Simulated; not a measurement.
# PbFBr, r2SCAN: a self-consistent calculation at fixed positions

Program: an electronic-structure code (development build), plane waves with its own PAW datasets. The cell is a crystal's, with a point defect. It was generated, and needn't be a real material.

## Input

Lengths are in Å, energies in eV and positions fractional. Keys for the starting density, mixing and convergence are left out.

```yaml
crystal:
  lattice:
    - [0.004674, 3.305022, 3.300613]
    - [3.289281, 0.006052, 3.299236]
    - [3.299368, 3.31373, -0.004035]
  atoms:
    - { symbol: Pb, position: [0.922717, 0.063319, 0.075524] }
    - { symbol: F, position: [0.26363, 0.228297, 0.233744] }
    - { symbol: Br, position: [0.846342, 0.704501, 0.773315] }
kpoints:
  mp_grid: { grid: [5, 5, 5], shift: [0.0, 0.0, 0.0] }
magnetization:
  spin_polarized: false
scf:
  occupations: { method: fermi_dirac }
  lower_state_search: "off"
hamiltonian:
  pseudopotentials: { kind: paw }
  xc: r2scan
basis:
  ecutwfc: 500
```

## Result

- Free energy: -15524.5311 eV per cell, -5174.8437 eV per atom (its zero depends on the PAW datasets)
- Energy extrapolated to zero smearing: -15524.5311 eV per cell
- Valence electrons: 28
- k-points at the start of the run: 63
- Spin: not polarised

Electrons near each atom are the smooth valence density's integral over a sphere (radii in Å: Pb 1.40, F 0.96, Br 1.40). The spheres may overlap, only waves up to 11 Å⁻¹ are summed, and the values aren't ionic charges.

| Atom | Electrons |
|---|---|
| Pb 1 | 11.92 |
| F 2 | 6.68 |
| Br 3 | 6.27 |

Long-wave Fourier components of the smooth valence density, as the integral over the cell of the density times exp(-iG·r), in electrons:

| h k l | d, Å | Re | Im |
|---|---|---|---|
| 0 0 1 | 3.819 | 9.36 | -6.23 |
| 1 1 1 | 3.813 | 5.71 | -0.95 |
| 1 0 0 | 3.806 | 9.87 | 1.40 |
| 0 1 0 | 3.804 | 8.07 | -5.63 |
| 1 0 1 | 3.306 | -0.18 | 2.30 |
| 1 1 0 | 3.302 | -0.96 | 1.49 |
| 0 1 1 | 3.292 | -3.73 | -8.08 |
| 1 1 2 | 2.338 | 9.43 | -3.93 |
| 0 1 -1 | 2.337 | 11.6 | 1.26 |
| 2 1 1 | 2.335 | 11.0 | -0.48 |
| 1 0 -1 | 2.333 | 9.16 | 3.04 |
| 1 2 1 | 2.329 | 9.88 | -2.79 |
| 1 -1 0 | 2.328 | 9.03 | 2.06 |
| 1 0 2 | 1.996 | 2.78 | 1.57 |

This state isn't known to be the ground state.
